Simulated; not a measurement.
# I2Li3Cl, PBE: a self-consistent calculation at fixed positions

Program: an electronic-structure code (development build), plane waves with its own PAW datasets. The system is an isolated atom, molecule or cluster in a periodic box.

## Input

Lengths are in Å, energies in eV and positions fractional. Keys for the starting density, mixing and convergence are left out.

```yaml
crystal:
  lattice:
    - [16.2426, 0.0, 0.0]
    - [0.0, 15.908777, 0.0]
    - [0.0, 0.0, 12.925291]
  atoms:
    - { symbol: I, position: [0.572235913, 0.504076567, 0.471054667] }
    - { symbol: Li, position: [0.680222408, 0.418705768, 0.598150681] }
    - { symbol: Li, position: [0.582452236, 0.673512333, 0.512774495] }
    - { symbol: Li, position: [0.433981779, 0.432892367, 0.401849319] }
    - { symbol: I, position: [0.319777592, 0.555891156, 0.418465515] }
    - { symbol: Cl, position: [0.392065441, 0.326487667, 0.521186988] }
kpoints:
  mp_grid: { grid: [1, 1, 1], shift: [0.0, 0.0, 0.0] }
magnetization:
  spin_polarized: false
scf:
  occupations: { method: gaussian, width: 0.0218 }
  lower_state_search: "off"
hamiltonian:
  pseudopotentials: { kind: paw }
  xc: pbe
basis:
  ecutwfc: 420
```

## Result

- Free energy: -16721.9711 eV per cell, -2786.9952 eV per atom (its zero depends on the PAW datasets)
- Energy extrapolated to zero smearing: -16721.9711 eV per cell
- Valence electrons: 50
- k-points at the start of the run: 1
- Spin: not polarised

Electrons near each atom are the smooth valence density's integral over a sphere (radii in Å: I 1.40, Li 1.40, Cl 1.28). The spheres may overlap, only waves up to 11 Å⁻¹ are summed, and the values aren't ionic charges.

| Atom | Electrons |
|---|---|
| I 1 | 15.11 |
| Li 2 | 2.21 |
| Li 3 | 2.20 |
| Li 4 | 2.61 |
| I 5 | 15.08 |
| Cl 6 | 6.16 |

Long-wave Fourier components of the smooth valence density, as its integral over the cell times exp(-iG·r), in electrons:

| h k l | d, Å | Re | Im |
|---|---|---|---|
| 1 0 0 | 16.243 | -33.8 | -10.6 |
| 0 1 0 | 15.909 | -42.0 | -0.30 |
| 0 0 1 | 12.925 | -44.8 | -10.4 |
| 1 1 0 | 11.365 | 28.8 | 9.39 |
| 1 -1 0 | 11.365 | 27.5 | 5.78 |
| 1 0 1 | 10.114 | 23.6 | 14.3 |
| 1 0 -1 | 10.114 | 38.1 | 2.45 |
| 0 1 1 | 10.032 | 41.2 | 10.8 |
| 0 1 -1 | 10.032 | 33.9 | -9.62 |
| 1 1 1 | 8.535 | -20.3 | -15.7 |
| 1 1 -1 | 8.535 | -30.7 | 0.83 |
| 1 -1 1 | 8.535 | -17.4 | -7.69 |
| 1 -1 -1 | 8.535 | -34.0 | -0.24 |
| 2 0 0 | 8.121 | 2.38 | 4.62 |

This state isn't known to be the ground state.
